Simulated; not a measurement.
# B2Co3Hf, PBEsol: a self-consistent calculation at fixed positions

Program: an electronic-structure code (development build), plane waves with its own PAW datasets. The cell matches entry 1511014 of the Crystallography Open Database, at 0.983 times its volume per atom.

## Input

Lengths are in Å, energies in eV and positions fractional. Keys for the starting density, mixing and convergence are left out.

```yaml
crystal:
  lattice:
    - [2.406328, 4.167879, 0.0]
    - [-2.406328, 4.167879, 0.0]
    - [0.0, 0.0, 3.018848]
  atoms:
    - { symbol: B, position: [0.3333, 0.3334, 0.0] }
    - { symbol: B, position: [0.6666, 0.6667, 0.0] }
    - { symbol: Co, position: [0.5, 0.5, 0.5] }
    - { symbol: Co, position: [0.5, 0.0, 0.5] }
    - { symbol: Co, position: [0.0, 0.5, 0.5] }
    - { symbol: Hf, position: [0.0, 0.0, 0.0] }
kpoints:
  mp_grid: { grid: [4, 4, 6], shift: [0.0, 0.0, 0.0] }
magnetization:
  spin_polarized: false
scf:
  occupations: { method: methfessel_paxton, width: 0.0479 }
  lower_state_search: "off"
hamiltonian:
  pseudopotentials: { kind: paw }
  xc: pbesol
basis:
  ecutwfc: 420
```

## Result

- Free energy: -31186.2289 eV per cell, -5197.7048 eV per atom (its zero depends on the PAW datasets)
- Energy extrapolated to zero smearing: -31186.2284 eV per cell
- Valence electrons: 83
- k-points at the start of the run: 28
- Spin: not polarised

Electrons near each atom are the smooth valence density's integral over a sphere (radii in Å: B 1.15, Co 1.39, Hf 1.40). The spheres may overlap, only waves up to 11 Å⁻¹ are summed, and the values aren't ionic charges.

| Atom | Electrons |
|---|---|
| B 1 | 3.21 |
| B 2 | 3.21 |
| Co 3 | 17.67 |
| Co 4 | 17.67 |
| Co 5 | 17.67 |
| Hf 6 | 23.99 |

Long-wave Fourier components of the smooth valence density, as its integral over the cell times exp(-iG·r), in electrons:

| h k l | d, Å | Re | Im |
|---|---|---|---|
| 0 1 0 | 4.168 | 4.26 | 0.00 |
| 1 0 0 | 4.168 | 4.26 | 0.00 |
| 1 1 0 | 4.168 | 4.26 | 0.00 |
| 0 0 1 | 3.019 | -17.8 | 0.00 |
| 0 1 1 | 2.445 | 25.1 | 0.00 |
| 0 1 -1 | 2.445 | 25.1 | 0.00 |
| 1 0 1 | 2.445 | 25.1 | 0.00 |
| 1 0 -1 | 2.445 | 25.1 | 0.00 |
| 1 1 1 | 2.445 | 25.1 | 0.00 |
| 1 1 -1 | 2.445 | 25.1 | 0.00 |
| 1 -1 0 | 2.406 | 5.30 | 0.00 |
| 1 2 0 | 2.406 | 5.30 | 0.00 |
| 2 1 0 | 2.406 | 5.30 | 0.00 |
| 0 2 0 | 2.084 | 41.7 | 0.00 |

This state isn't known to be the ground state.
